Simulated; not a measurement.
# Te2I2Bi2, a composed functional: a self-consistent calculation at fixed positions

Program: an electronic-structure code (development build), plane waves with its own PAW datasets. The cell is strained, with displaced atoms. It was generated, and needn't be a real material.

## Input

Lengths are in Å, energies in eV and positions fractional. Keys for the starting density, mixing and convergence are left out.

```yaml
crystal:
  lattice:
    - [6.459921, 3.726072, -0.01399]
    - [-2.173593, 3.761208, 0.034383]
    - [-0.038038, 0.040478, 6.738147]
  atoms:
    - { symbol: Te, position: [0.326153, 0.002595, 0.43717] }
    - { symbol: Te, position: [0.824853, 0.46058, 0.473519] }
    - { symbol: I, position: [0.171909, 0.51123, 0.732478] }
    - { symbol: I, position: [0.658753, 0.030883, 0.708311] }
    - { symbol: Bi, position: [0.014882, 0.013381, 0.005009] }
    - { symbol: Bi, position: [0.502319, 0.501681, 0.980386] }
kpoints:
  mp_grid: { grid: [3, 4, 3], shift: [0.0, 0.0, 0.0] }
magnetization:
  spin_polarized: false
scf:
  occupations: { method: fermi_dirac, width: 0.0287 }
  lower_state_search: "off"
hamiltonian:
  pseudopotentials: { kind: paw }
  xc: { exchange: { b88: 0.11, pbe: 0.89 }, correlation: pbe }
basis:
  ecutwfc: 420
```

## Result

- Free energy: -53794.6172 eV per cell, -8965.7695 eV per atom (its zero depends on the PAW datasets)
- Energy extrapolated to zero smearing: -53794.6160 eV per cell
- Valence electrons: 96
- k-points at the start of the run: 19
- Spin: not polarised

Electrons near each atom are the smooth valence density's integral over a sphere (radii in Å: Te 1.40, I 1.40, Bi 1.40). The spheres may overlap, only waves up to 11 Å⁻¹ are summed, and the values aren't ionic charges.

| Atom | Electrons |
|---|---|
| Te 1 | 13.99 |
| Te 2 | 14.09 |
| I 3 | 15.00 |
| I 4 | 15.04 |
| Bi 5 | 12.67 |
| Bi 6 | 12.73 |

Long-wave Fourier components of the smooth valence density, as its integral over the cell times exp(-iG·r), in electrons:

| h k l | d, Å | Re | Im |
|---|---|---|---|
| 1 0 0 | 7.457 | -1.28 | -1.64 |
| 0 0 1 | 6.737 | -6.99 | 22.7 |
| 1 0 -1 | 5.009 | 2.60 | -2.13 |
| 1 0 1 | 4.990 | -0.74 | -4.51 |
| 0 1 0 | 4.344 | 0.10 | -5.52 |
| 1 -1 0 | 3.755 | -7.44 | 0.14 |
| 1 1 0 | 3.752 | 2.13 | -0.78 |
| 2 0 0 | 3.729 | -5.28 | -4.58 |
| 0 1 1 | 3.678 | -0.49 | -1.83 |
| 0 1 -1 | 3.624 | -1.97 | 6.96 |
| 0 0 2 | 3.369 | 14.0 | 4.57 |
| 1 -1 -1 | 3.302 | 51.9 | 22.1 |
| 1 1 1 | 3.295 | 0.56 | 7.37 |
| 2 0 -1 | 3.268 | 7.04 | -7.77 |

This state isn't known to be the ground state.
